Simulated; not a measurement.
# LiSmS2, PBE: a self-consistent calculation at fixed positions

Program: an electronic-structure code (development build), plane waves with its own PAW datasets. The cell is a known structure type with other elements put in, then strained and with its atoms displaced. It was generated, and needn't be a real material.

## Input

Lengths are in Å, energies in eV and positions fractional. Keys for the starting density, mixing and convergence are left out.

```yaml
crystal:
  lattice:
    - [1.919681, 3.237318, -0.001238]
    - [-1.930163, 3.24337, -0.040575]
    - [0.0732, -2.203007, 6.769845]
  atoms:
    - { symbol: Li, position: [0.002422, 0.996947, 0.993431] }
    - { symbol: Sm, position: [0.497573, 0.524675, 0.50902] }
    - { symbol: S, position: [0.254546, 0.220987, 0.706874] }
    - { symbol: S, position: [0.778829, 0.737533, 0.292382] }
kpoints:
  mp_grid: { grid: [6, 6, 3], shift: [0.5, 0.5, 0.0] }
magnetization:
  spin_polarized: true
scf:
  occupations: { method: fermi_dirac }
hamiltonian:
  pseudopotentials: { kind: paw }
  xc: pbe
basis:
  ecutwfc: 420
```

## Result

- Free energy: -10258.8749 eV per cell, -2564.7187 eV per atom (its zero depends on the PAW datasets)
- Energy extrapolated to zero smearing: -10258.7801 eV per cell
- Valence electrons: 31
- k-points at the start of the run: 54
- Spin: collinear
- Total spin moment of the cell: about 5.0 μB

Electrons near each atom are the smooth valence density's integral over a sphere (radii in Å: Li 1.40, Sm 1.40, S 1.32). The spheres may overlap, only waves up to 11 Å⁻¹ are summed, and the values aren't ionic charges. The spin moments are the program's own, from other spheres that don't overlap.

| Atom | Electrons | Spin moment, μB |
|---|---|---|
| Li 1 | 2.31 | -0.01 |
| Sm 2 | 14.02 | 5.05 |
| S 3 | 5.54 | -0.10 |
| S 4 | 5.46 | -0.12 |

Long-wave Fourier components of the smooth valence density, as its integral over the cell times exp(-iG·r), in electrons:

| h k l | d, Å | Re | Im |
|---|---|---|---|
| 0 0 1 | 6.754 | -14.0 | 0.86 |
| 0 0 2 | 3.377 | 5.95 | -0.97 |
| 1 0 0 | 3.268 | -7.05 | -0.23 |
| 0 1 0 | 3.258 | -7.06 | 1.54 |
| 1 1 -1 | 3.206 | -6.49 | 0.73 |
| 0 1 -1 | 3.172 | 5.24 | -1.70 |
| 1 0 -1 | 3.132 | 5.22 | 1.17 |
| 1 1 0 | 3.075 | 5.08 | -1.39 |
| 1 0 1 | 2.782 | 14.2 | -0.75 |
| 1 1 -2 | 2.745 | 13.8 | -0.25 |
| 0 1 1 | 2.743 | 13.7 | -0.98 |
| 0 1 -2 | 2.596 | -3.89 | 0.46 |
| 1 0 -2 | 2.547 | -3.84 | -1.29 |
| 1 1 1 | 2.515 | -3.92 | 1.52 |

This state isn't known to be the ground state. An open f shell has many self-consistent states, and a run often ends in a higher one.
